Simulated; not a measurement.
# S8SnMo6, PBE +U: a self-consistent calculation at fixed positions

Program: an electronic-structure code (development build), plane waves with its own PAW datasets. The cell is a slab in vacuum. It was generated, and needn't be a real material.

## Input

Lengths are in Å, energies in eV and positions fractional. Keys for the starting density, mixing and convergence are left out.

```yaml
crystal:
  lattice:
    - [6.442815, 0.0, 0.0]
    - [0.033222, -6.443644, 0.0]
    - [0.0, 0.0, 17.536925]
  atoms:
    - { symbol: S, position: [0.717456, 0.1248, 0.115981] }
    - { symbol: S, position: [0.125314, 0.366545, 0.251013] }
    - { symbol: S, position: [0.376354, 0.750611, 0.019465] }
    - { symbol: S, position: [0.263301, 0.874495, 0.198147] }
    - { symbol: S, position: [0.876986, 0.623428, 0.066503] }
    - { symbol: S, position: [0.611973, 0.2754, 0.29812] }
    - { symbol: S, position: [0.252035, 0.244114, 0.067175] }
    - { symbol: S, position: [0.730298, 0.782029, 0.253348] }
    - { symbol: Sn, position: [0.978713, 0.031179, 0.340138] }
    - { symbol: Mo, position: [0.537206, 0.38245, 0.060047], spin: -2.0 }
    - { symbol: Mo, position: [0.399553, 0.226417, 0.192764], spin: -2.0 }
    - { symbol: Mo, position: [0.216683, 0.566884, 0.136973], spin: 2.0 }
    - { symbol: Mo, position: [0.423074, 0.588799, 0.268307], spin: -2.0 }
    - { symbol: Mo, position: [0.595354, 0.796563, 0.132458], spin: -2.0 }
    - { symbol: Mo, position: [0.78208, 0.42675, 0.200264], spin: -2.0 }
kpoints:
  mp_grid: { grid: [3, 3, 1], shift: [0.5, 0.5, 0.0] }
magnetization:
  spin_polarized: true
scf:
  occupations: { method: cold, width: 0.1589 }
hamiltonian:
  pseudopotentials: { kind: paw }
  xc: pbe
  hubbard:
    projectors: all-electron-ortho-atomic
    sites: [{ species: Mo, l: d, u_eff: 2.76 }]
basis:
  ecutwfc: 420
```

## Result

- Free energy: -42961.4287 eV per cell, -2864.0952 eV per atom (its zero depends on the PAW datasets)
- Energy extrapolated to zero smearing: -42961.4332 eV per cell
- Valence electrons: 146
- k-points at the start of the run: 5
- Spin: collinear
- Total spin moment of the cell: about -1.2 μB

Electrons near each atom are the smooth valence density's integral over a sphere (radii in Å: S 1.32, Sn 1.40, Mo 1.40). The spheres may overlap, only waves up to 11 Å⁻¹ are summed, and the values aren't ionic charges. The spin moments are the program's own, from other spheres that don't overlap.

| Atom | Electrons | Spin moment, μB |
|---|---|---|
| S 1 | 5.74 | 0.00 |
| S 2 | 5.79 | 0.01 |
| S 3 | 5.28 | -0.01 |
| S 4 | 5.68 | 0.01 |
| S 5 | 5.37 | 0.00 |
| S 6 | 5.68 | 0.01 |
| S 7 | 5.83 | 0.01 |
| S 8 | 5.62 | -0.01 |
| Sn 9 | 11.96 | 0.03 |
| Mo 10 | 13.14 | -0.96 |
| Mo 11 | 13.26 | 0.16 |
| Mo 12 | 13.01 | 0.61 |
| Mo 13 | 12.95 | -0.95 |
| Mo 14 | 12.98 | -0.61 |
| Mo 15 | 12.89 | 1.06 |

Long-wave Fourier components of the smooth valence density, as the integral over the cell of the density times exp(-iG·r), in electrons:

| h k l | d, Å | Re | Im |
|---|---|---|---|
| 0 0 1 | 17.537 | 52.0 | -109 |
| 0 0 2 | 8.768 | -38.5 | -50.7 |
| 0 1 0 | 6.444 | -23.5 | -5.06 |
| 1 0 0 | 6.443 | -27.8 | -2.02 |
| 0 1 1 | 6.048 | -24.8 | 18.3 |
| 0 1 -1 | 6.048 | -14.5 | -14.7 |
| 1 0 1 | 6.048 | -23.9 | 14.3 |
| 1 0 -1 | 6.048 | -22.9 | -21.4 |
| 0 0 3 | 5.846 | -13.7 | -1.28 |
| 0 1 2 | 5.192 | 6.96 | 25.6 |
| 0 1 -2 | 5.192 | 3.63 | -18.2 |
| 1 0 2 | 5.192 | -0.81 | 24.2 |
| 1 0 -2 | 5.192 | 5.04 | -24.8 |
| 1 1 0 | 4.568 | 14.0 | 4.77 |

This state isn't known to be the ground state.
